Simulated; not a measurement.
# As2Br6, PBE: a self-consistent calculation at fixed positions

Program: an electronic-structure code (development build), plane waves with its own PAW datasets. The cell is disordered. It was generated, and needn't be a real material.

## Input

Lengths are in Å, energies in eV and positions fractional. Keys for the starting density, mixing and convergence are left out.

```yaml
crystal:
  lattice:
    - [5.563697, 0.141288, 0.167127]
    - [1.016584, 7.416175, 0.997928]
    - [-1.407864, 0.120923, 7.286583]
  atoms:
    - { symbol: As, position: [0.064657, 0.634932, 0.207457] }
    - { symbol: As, position: [0.470732, 0.962409, 0.933701] }
    - { symbol: Br, position: [0.544891, 0.817975, 0.385533] }
    - { symbol: Br, position: [0.55061, 0.410538, 0.62744] }
    - { symbol: Br, position: [0.136272, 0.158034, 0.485822] }
    - { symbol: Br, position: [0.964696, 0.825583, 0.75605] }
    - { symbol: Br, position: [0.570004, 0.255784, 0.227813] }
    - { symbol: Br, position: [0.104714, 0.372869, 0.872651] }
kpoints:
  mp_grid: { grid: [4, 3, 3], shift: [0.0, 0.5, 0.0] }
magnetization:
  spin_polarized: false
scf:
  occupations: { method: fermi_dirac }
  lower_state_search: "off"
hamiltonian:
  pseudopotentials: { kind: paw }
  xc: pbe
basis:
  ecutwfc: 420
```

## Result

- Free energy: -26405.2450 eV per cell, -3300.6556 eV per atom (its zero depends on the PAW datasets)
- Energy extrapolated to zero smearing: -26405.0397 eV per cell
- Valence electrons: 72
- k-points at the start of the run: 19
- Spin: not polarised

Electrons near each atom are the smooth valence density's integral over a sphere (radii in Å: As 1.40, Br 1.40). The spheres may overlap, only waves up to 11 Å⁻¹ are summed, and the values aren't ionic charges.

| Atom | Electrons |
|---|---|
| As 1 | 13.21 |
| As 2 | 13.20 |
| Br 3 | 5.79 |
| Br 4 | 5.80 |
| Br 5 | 5.79 |
| Br 6 | 5.80 |
| Br 7 | 5.79 |
| Br 8 | 5.77 |

Long-wave Fourier components of the smooth valence density, as the integral over the cell of the density times exp(-iG·r), in electrons:

| h k l | d, Å | Re | Im |
|---|---|---|---|
| 0 1 0 | 7.366 | 3.22 | 5.53 |
| 0 0 1 | 7.244 | 6.58 | -3.45 |
| 0 1 1 | 5.603 | 10.8 | 13.0 |
| 1 0 0 | 5.400 | -2.93 | -8.03 |
| 0 1 -1 | 4.816 | -0.36 | -3.36 |
| 1 1 0 | 4.803 | -16.1 | 7.82 |
| 1 0 -1 | 4.768 | -1.00 | 0.86 |
| 1 1 -1 | 4.128 | -22.2 | 4.48 |
| 1 -1 0 | 4.013 | -15.0 | -5.72 |
| 1 0 1 | 3.994 | -3.74 | -8.08 |
| 1 1 1 | 3.888 | -3.38 | 4.75 |
| 1 -1 -1 | 3.888 | -15.4 | -11.0 |
| 0 2 0 | 3.683 | -0.09 | 4.01 |
| 0 0 2 | 3.622 | -5.46 | 6.09 |

This state isn't known to be the ground state.
